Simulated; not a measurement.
# BiH2CEu, PBE: a self-consistent calculation at fixed positions

Program: an electronic-structure code (development build), plane waves with its own PAW datasets. The cell is a crystal's, with a point defect. It was generated, and needn't be a real material.

## Input

Lengths are in Å, energies in eV and positions fractional. Keys for the starting density, mixing and convergence are left out.

```yaml
crystal:
  lattice:
    - [4.22207, -0.004266, 0.002491]
    - [-0.004266, 4.222037, 0.000456]
    - [0.002491, 0.000456, 4.218506]
  atoms:
    - { symbol: Bi, position: [0.95034, 0.057165, 0.962706] }
    - { symbol: H, position: [0.532787, 0.008071, 0.950656] }
    - { symbol: H, position: [0.00626, 0.509368, 0.898456] }
    - { symbol: C, position: [0.974966, 0.995819, 0.526962] }
    - { symbol: Eu, position: [0.533338, 0.512875, 0.489001] }
kpoints:
  mp_grid: { grid: [4, 4, 4], shift: [0.0, 0.0, 0.0] }
magnetization:
  spin_polarized: false
scf:
  occupations: { method: fermi_dirac, width: 0.0841 }
  lower_state_search: "off"
hamiltonian:
  pseudopotentials: { kind: paw }
  xc: pbe
basis:
  ecutwfc: 420
```

## Result

- Free energy: -21433.3971 eV per cell, -4286.6794 eV per atom (its zero depends on the PAW datasets)
- Energy extrapolated to zero smearing: -21433.0640 eV per cell
- Valence electrons: 38
- k-points at the start of the run: 36
- Spin: not polarised

Electrons near each atom are the smooth valence density's integral over a sphere (radii in Å: Bi 1.40, H 0.66, C 1.06, Eu 1.40). The spheres may overlap, only waves up to 11 Å⁻¹ are summed, and the values aren't ionic charges.

| Atom | Electrons |
|---|---|
| Bi 1 | 13.39 |
| H 2 | 0.68 |
| H 3 | 0.64 |
| C 4 | 3.86 |
| Eu 5 | 14.71 |

Long-wave Fourier components of the smooth valence density, as its integral over the cell times exp(-iG·r), in electrons:

| h k l | d, Å | Re | Im |
|---|---|---|---|
| 1 0 0 | 4.222 | 1.20 | 6.41 |
| 0 1 0 | 4.222 | 0.82 | -2.58 |
| 0 0 1 | 4.218 | -3.85 | 2.85 |
| 1 -1 0 | 2.989 | 16.6 | 3.97 |
| 1 0 1 | 2.986 | 13.6 | 3.00 |
| 0 1 1 | 2.985 | 15.0 | -1.02 |
| 0 1 -1 | 2.984 | 13.7 | -6.05 |
| 1 0 -1 | 2.982 | 14.7 | -2.90 |
| 1 1 0 | 2.982 | 18.0 | -2.46 |
| 1 -1 1 | 2.439 | -6.88 | 4.91 |
| 1 -1 -1 | 2.438 | -4.88 | 4.18 |
| 1 1 1 | 2.436 | -4.51 | 2.45 |
| 1 1 -1 | 2.434 | -4.07 | 1.10 |
| 2 0 0 | 2.111 | 12.0 | 0.37 |

This state isn't known to be the ground state.
